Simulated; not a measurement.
# Br7AlAu2Rb2, r2SCAN: a self-consistent calculation at fixed positions

Program: an electronic-structure code (development build), plane waves with its own PAW datasets. The cell is a crystal's, with a point defect. It was generated, and needn't be a real material.

## Input

Lengths are in Å, energies in eV and positions fractional. Keys for the starting density, mixing and convergence are left out.

```yaml
crystal:
  lattice:
    - [6.447541, -0.016816, 6.263766]
    - [-0.00079, 6.150308, -0.015651]
    - [-3.825582, -0.015507, 6.213221]
  atoms:
    - { symbol: Br, position: [0.125321, 0.985052, 0.257144] }
    - { symbol: Al, position: [0.386956, 0.487826, 0.24005] }
    - { symbol: Br, position: [0.88754, 0.013048, 0.732974] }
    - { symbol: Br, position: [0.62697, 0.522221, 0.767384] }
    - { symbol: Br, position: [0.156099, 0.29298, 0.874572] }
    - { symbol: Br, position: [0.330817, 0.795716, 0.644653] }
    - { symbol: Br, position: [0.826709, 0.702646, 0.134108] }
    - { symbol: Br, position: [0.673732, 0.212736, 0.346303] }
    - { symbol: Au, position: [0.004126, 0.998276, 0.987162] }
    - { symbol: Au, position: [0.491212, 0.489767, 0.505283] }
    - { symbol: Rb, position: [0.999659, 0.502017, 0.503324] }
    - { symbol: Rb, position: [0.502084, 0.990869, 0.992122] }
kpoints:
  mp_grid: { grid: [2, 3, 3], shift: [0.5, 0.5, 0.0] }
magnetization:
  spin_polarized: false
scf:
  occupations: { method: cold, width: 0.0832 }
  lower_state_search: "off"
hamiltonian:
  pseudopotentials: { kind: paw }
  xc: r2scan
basis:
  ecutwfc: 500
```

## Result

- Free energy: -52981.5575 eV per cell, -4415.1298 eV per atom (its zero depends on the PAW datasets)
- Energy extrapolated to zero smearing: -52981.5575 eV per cell
- Valence electrons: 108
- k-points at the start of the run: 9
- Spin: not polarised

Electrons near each atom are the smooth valence density's integral over a sphere (radii in Å: Br 1.40, Al 1.40, Au 1.40, Rb 1.40). The spheres may overlap, only waves up to 11 Å⁻¹ are summed, and the values aren't ionic charges.

| Atom | Electrons |
|---|---|
| Br 1 | 6.12 |
| Al 2 | 1.86 |
| Br 3 | 6.20 |
| Br 4 | 6.19 |
| Br 5 | 6.20 |
| Br 6 | 6.12 |
| Br 7 | 6.08 |
| Br 8 | 6.10 |
| Au 9 | 18.06 |
| Au 10 | 18.03 |
| Rb 11 | 7.45 |
| Rb 12 | 7.46 |

Long-wave Fourier components of the smooth valence density, as its integral over the cell times exp(-iG·r), in electrons:

| h k l | d, Å | Re | Im |
|---|---|---|---|
| 1 0 0 | 8.774 | 3.45 | 1.82 |
| 0 0 1 | 7.122 | 0.89 | 6.01 |
| 1 0 1 | 6.232 | 27.4 | -0.51 |
| 0 1 0 | 6.150 | 3.38 | 0.25 |
| 1 -1 0 | 5.043 | 27.6 | -2.81 |
| 1 1 0 | 5.029 | 28.1 | -2.93 |
| 1 0 -1 | 5.022 | 21.7 | 2.33 |
| 0 1 -1 | 4.663 | 38.6 | 3.40 |
| 0 1 1 | 4.647 | 37.1 | -1.19 |
| 1 -1 1 | 4.389 | -0.34 | 4.03 |
| 2 0 0 | 4.387 | 32.6 | -3.08 |
| 1 1 1 | 4.366 | -4.51 | 0.29 |
| 2 0 1 | 4.161 | -3.77 | -0.54 |
| 1 1 -1 | 3.891 | -14.5 | -5.88 |

This state isn't known to be the ground state.
